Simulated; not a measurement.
# ZnCa2N2, PBE: a self-consistent calculation at fixed positions

Program: an electronic-structure code (development build), plane waves with its own PAW datasets. The cell is strained, with displaced atoms. It was generated, and needn't be a real material.

## Input

Lengths are in Å, energies in eV and positions fractional. Keys for the starting density, mixing and convergence are left out.

```yaml
crystal:
  lattice:
    - [0.03156, 3.589942, -0.100554]
    - [3.620645, 0.03156, 0.009381]
    - [1.809535, 1.988349, -6.49636]
  atoms:
    - { symbol: Zn, position: [0.998085, 0.998425, 0.005833] }
    - { symbol: Ca, position: [0.331833, 0.330319, 0.326741] }
    - { symbol: Ca, position: [0.652867, 0.670255, 0.667464] }
    - { symbol: "N", position: [0.161642, 0.148578, 0.705691] }
    - { symbol: "N", position: [0.853262, 0.841914, 0.293312] }
kpoints:
  mp_grid: { grid: [5, 5, 3], shift: [0.5, 0.5, 0.5] }
magnetization:
  spin_polarized: false
scf:
  occupations: { method: fermi_dirac, width: 0.0113 }
  lower_state_search: "off"
hamiltonian:
  pseudopotentials: { kind: paw }
  xc: pbe
basis:
  ecutwfc: 420
```

## Result

- Free energy: -7724.1413 eV per cell, -1544.8283 eV per atom (its zero depends on the PAW datasets)
- Energy extrapolated to zero smearing: -7724.1413 eV per cell
- Valence electrons: 42
- k-points at the start of the run: 38
- Spin: not polarised

Electrons near each atom are the smooth valence density's integral over a sphere (radii in Å: Zn 1.40, Ca 1.40, N 1.02). The spheres may overlap, only waves up to 11 Å⁻¹ are summed, and the values aren't ionic charges.

| Atom | Electrons |
|---|---|
| Zn 1 | 11.74 |
| Ca 2 | 8.57 |
| Ca 3 | 8.57 |
| N 4 | 4.73 |
| N 5 | 4.78 |

Long-wave Fourier components of the smooth valence density, as the integral over the cell of the density times exp(-iG·r), in electrons:

| h k l | d, Å | Re | Im |
|---|---|---|---|
| 0 0 1 | 6.443 | 0.06 | -0.54 |
| 1 0 1 | 3.505 | 8.00 | -0.86 |
| 0 1 0 | 3.491 | 7.49 | 0.24 |
| 0 1 1 | 3.480 | 7.28 | -0.19 |
| 1 0 0 | 3.406 | 6.74 | -0.41 |
| 0 0 2 | 3.222 | -4.38 | -0.92 |
| 1 0 2 | 2.831 | 12.8 | 0.66 |
| 0 1 -1 | 2.776 | 12.5 | 0.00 |
| 0 1 2 | 2.760 | 12.6 | -0.36 |
| 1 0 -1 | 2.680 | 12.2 | 0.99 |
| 1 1 1 | 2.570 | 23.3 | 0.43 |
| 1 -1 0 | 2.525 | 22.9 | 0.04 |
| 1 1 2 | 2.417 | 1.88 | -0.74 |
| 1 -1 1 | 2.386 | 0.98 | -0.48 |

This state isn't known to be the ground state.
